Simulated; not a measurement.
# Pt2Gd6Fe, PBE +U: a self-consistent calculation at fixed positions

Program: an electronic-structure code (development build), plane waves with its own PAW datasets. The cell is a known structure type with other elements put in, at an estimated volume. It was generated, and needn't be a real material.

## Input

Lengths are in Å, energies in eV and positions fractional. Keys for the starting density, mixing and convergence are left out.

```yaml
crystal:
  lattice:
    - [7.94663858, 0.0, 0.0]
    - [-3.97331979, 6.8819957, 0.0]
    - [0.0, 0.0, 4.03124406]
  atoms:
    - { symbol: Pt, position: [0.3333, 0.6667, 0.5] }
    - { symbol: Pt, position: [0.6667, 0.3333, 0.5] }
    - { symbol: Gd, position: [0.23821, 0.0, 0.5], spin: 7.0 }
    - { symbol: Gd, position: [0.76179, 0.76179, 0.5], spin: 7.0 }
    - { symbol: Gd, position: [0.0, 0.23821, 0.5], spin: 7.0 }
    - { symbol: Gd, position: [0.59836, 0.0, 0.0], spin: 7.0 }
    - { symbol: Gd, position: [0.40164, 0.40164, 0.0], spin: 7.0 }
    - { symbol: Gd, position: [0.0, 0.59836, 0.0], spin: 7.0 }
    - { symbol: Fe, position: [0.0, 0.0, 0.0], spin: 4.0 }
kpoints:
  mp_grid: { grid: [3, 3, 5], shift: [0.0, 0.0, 0.5] }
magnetization:
  spin_polarized: true
scf:
  occupations: { method: methfessel_paxton, width: 0.0431 }
hamiltonian:
  pseudopotentials: { kind: paw }
  xc: pbe
  hubbard:
    projectors: all-electron-ortho-atomic
    sites:
      - { species: Fe, l: d, u: 7.43, j: 0.84 }
      - { species: Gd, l: f, u: 5.5, j: 0.43 }
basis:
  ecutwfc: 420
```

## Result

- Free energy: -85519.8625 eV per cell, -9502.2069 eV per atom (its zero depends on the PAW datasets)
- Energy extrapolated to zero smearing: -85519.8628 eV per cell
- Valence electrons: 160
- k-points at the start of the run: 23 (the crystal's symmetry wasn't imposed)
- Spin: collinear
- Total spin moment of the cell: about 44.6 μB

Electrons near each atom are the smooth valence density's integral over a sphere (radii in Å: Pt 1.40, Gd 1.40, Fe 1.40). The spheres may overlap, only waves up to 11 Å⁻¹ are summed, and the values aren't ionic charges. The spin moments are the program's own, from other spheres that don't overlap.

| Atom | Electrons | Spin moment, μB |
|---|---|---|
| Pt 1 | 16.93 | 0.02 |
| Pt 2 | 16.93 | 0.02 |
| Gd 3 | 15.91 | 7.33 |
| Gd 4 | 15.91 | 7.33 |
| Gd 5 | 15.91 | 7.33 |
| Gd 6 | 15.69 | 7.33 |
| Gd 7 | 15.69 | 7.33 |
| Gd 8 | 15.69 | 7.33 |
| Fe 9 | 15.74 | -2.62 |

Long-wave Fourier components of the smooth valence density, as its integral over the cell times exp(-iG·r), in electrons:

| h k l | d, Å | Re | Im |
|---|---|---|---|
| 0 1 0 | 6.882 | 6.90 | 0.00 |
| 1 -1 0 | 6.882 | 6.88 | 0.00 |
| 1 0 0 | 6.882 | 6.90 | 0.00 |
| 0 0 1 | 4.031 | -14.1 | 0.00 |
| 1 -2 0 | 3.973 | 12.8 | 3.20 |
| 1 1 0 | 3.973 | 12.8 | 3.20 |
| 2 -1 0 | 3.973 | 12.8 | -3.20 |
| 0 1 1 | 3.478 | 3.94 | 0.00 |
| 0 1 -1 | 3.478 | 3.97 | 0.00 |
| 1 -1 1 | 3.478 | 3.96 | 0.00 |
| 1 -1 -1 | 3.478 | 3.98 | 0.00 |
| 1 0 1 | 3.478 | 3.97 | 0.00 |
| 1 0 -1 | 3.478 | 3.94 | 0.00 |
| 0 2 0 | 3.441 | 7.92 | 0.00 |

This state isn't known to be the ground state.
